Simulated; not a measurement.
# Br6Gd2, PBE: a self-consistent calculation at fixed positions

Program: an electronic-structure code (development build), plane waves with its own PAW datasets. The cell is strained, with displaced atoms. It was generated, and needn't be a real material.

## Input

Lengths are in Å, energies in eV and positions fractional. Keys for the starting density, mixing and convergence are left out.

```yaml
crystal:
  lattice:
    - [3.626908, 6.28506, 0.05461]
    - [3.607836, -6.274048, -0.098541]
    - [2.449115, -0.074702, -6.35567]
  atoms:
    - { symbol: Br, position: [0.21567, 0.194792, 0.768024] }
    - { symbol: Br, position: [0.820446, 0.826125, 0.221196] }
    - { symbol: Br, position: [0.416502, 0.07217, 0.287108] }
    - { symbol: Br, position: [0.92254, 0.572792, 0.762908] }
    - { symbol: Br, position: [0.613949, 0.930471, 0.782922] }
    - { symbol: Br, position: [0.045377, 0.420962, 0.231958] }
    - { symbol: Gd, position: [0.155403, 0.842446, 0.001387] }
    - { symbol: Gd, position: [0.858548, 0.169222, 0.991989] }
kpoints:
  mp_grid: { grid: [3, 3, 3], shift: [0.0, 0.5, 0.5] }
magnetization:
  spin_polarized: false
scf:
  occupations: { method: fermi_dirac }
  lower_state_search: "off"
hamiltonian:
  pseudopotentials: { kind: paw }
  xc: pbe
basis:
  ecutwfc: 420
```

## Result

- Free energy: -35362.0985 eV per cell, -4420.2623 eV per atom (its zero depends on the PAW datasets)
- Energy extrapolated to zero smearing: -35361.2806 eV per cell
- Valence electrons: 78
- k-points at the start of the run: 14
- Spin: not polarised

Electrons near each atom are the smooth valence density's integral over a sphere (radii in Å: Br 1.40, Gd 1.40). The spheres may overlap, only waves up to 11 Å⁻¹ are summed, and the values aren't ionic charges.

| Atom | Electrons |
|---|---|
| Br 1 | 6.23 |
| Br 2 | 6.26 |
| Br 3 | 6.02 |
| Br 4 | 6.10 |
| Br 5 | 6.11 |
| Br 6 | 6.14 |
| Gd 7 | 15.92 |
| Gd 8 | 15.98 |

Long-wave Fourier components of the smooth valence density, as its integral over the cell times exp(-iG·r), in electrons:

| h k l | d, Å | Re | Im |
|---|---|---|---|
| 0 0 1 | 6.339 | 33.4 | 0.69 |
| 1 -1 0 | 6.278 | -13.2 | -0.62 |
| 1 0 0 | 5.964 | 22.8 | 0.74 |
| 0 1 0 | 5.906 | 20.2 | -1.19 |
| 0 1 1 | 5.284 | 15.5 | 0.23 |
| 1 0 1 | 5.234 | 18.0 | 0.43 |
| 1 -1 -1 | 4.517 | -8.25 | 0.81 |
| 1 -1 1 | 4.407 | -10.0 | 2.94 |
| 1 0 -1 | 3.793 | 16.9 | 0.96 |
| 0 1 -1 | 3.745 | 11.7 | 0.66 |
| 2 -1 0 | 3.574 | -24.5 | 0.55 |
| 1 1 1 | 3.561 | 25.3 | -1.81 |
| 1 -2 0 | 3.536 | -18.5 | -0.45 |
| 1 -2 -1 | 3.412 | -2.06 | 1.01 |

This state isn't known to be the ground state.
